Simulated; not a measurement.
# Gd2Ni4, r2SCAN: a self-consistent calculation at fixed positions

Program: an electronic-structure code (development build), plane waves with its own PAW datasets. The cell is a known structure type with other elements put in, at an estimated volume. It was generated, and needn't be a real material.

## Input

Lengths are in Å, energies in eV and positions fractional. Keys for the starting density, mixing and convergence are left out.

```yaml
crystal:
  lattice:
    - [0.0, 3.671339, 3.671339]
    - [3.671339, 0.0, 3.671339]
    - [3.671339, 3.671339, 0.0]
  atoms:
    - { symbol: Gd, position: [0.0, 0.0, 0.0] }
    - { symbol: Gd, position: [0.25, 0.25, 0.25] }
    - { symbol: Ni, position: [0.625, 0.625, 0.625] }
    - { symbol: Ni, position: [0.125, 0.625, 0.625] }
    - { symbol: Ni, position: [0.625, 0.625, 0.125] }
    - { symbol: Ni, position: [0.625, 0.125, 0.625] }
kpoints:
  mp_grid: { grid: [4, 4, 4], shift: [0.0, 0.0, 0.0] }
magnetization:
  spin_polarized: false
scf:
  occupations: { method: gaussian, width: 0.0246 }
  lower_state_search: "off"
hamiltonian:
  pseudopotentials: { kind: paw }
  xc: r2scan
basis:
  ecutwfc: 500
```

## Result

- Free energy: -42058.3093 eV per cell, -7009.7182 eV per atom (its zero depends on the PAW datasets)
- Energy extrapolated to zero smearing: -42058.3041 eV per cell
- Valence electrons: 108
- k-points at the start of the run: 8
- Spin: not polarised

Electrons near each atom are the smooth valence density's integral over a sphere (radii in Å: Gd 1.40, Ni 1.38). The spheres may overlap, only waves up to 11 Å⁻¹ are summed, and the values aren't ionic charges.

| Atom | Electrons |
|---|---|
| Gd 1 | 15.98 |
| Gd 2 | 15.98 |
| Ni 3 | 17.62 |
| Ni 4 | 17.62 |
| Ni 5 | 17.62 |
| Ni 6 | 17.62 |

Long-wave Fourier components of the smooth valence density, as its integral over the cell times exp(-iG·r), in electrons:

| h k l | d, Å | Re | Im |
|---|---|---|---|
| 0 1 0 | 4.239 | -8.68 | 8.68 |
| 1 0 0 | 4.239 | -8.68 | 8.68 |
| 0 0 1 | 4.239 | -8.68 | 8.68 |
| 1 1 1 | 4.239 | -8.68 | -8.68 |
| 0 1 -1 | 2.596 | 18.3 | 0.00 |
| 1 0 -1 | 2.596 | 18.3 | 0.00 |
| 1 -1 0 | 2.596 | 18.3 | 0.00 |
| 1 2 1 | 2.596 | 18.3 | 0.00 |
| 2 1 1 | 2.596 | 18.3 | 0.00 |
| 1 1 2 | 2.596 | 18.3 | 0.00 |
| 0 1 2 | 2.214 | 23.7 | 23.7 |
| 0 2 1 | 2.214 | 23.7 | 23.7 |
| 1 0 2 | 2.214 | 23.7 | 23.7 |
| 1 1 -1 | 2.214 | 23.7 | -23.7 |

A later search on this cell and these settings reached a state 133 meV per atom lower, so the state above isn't the ground state.
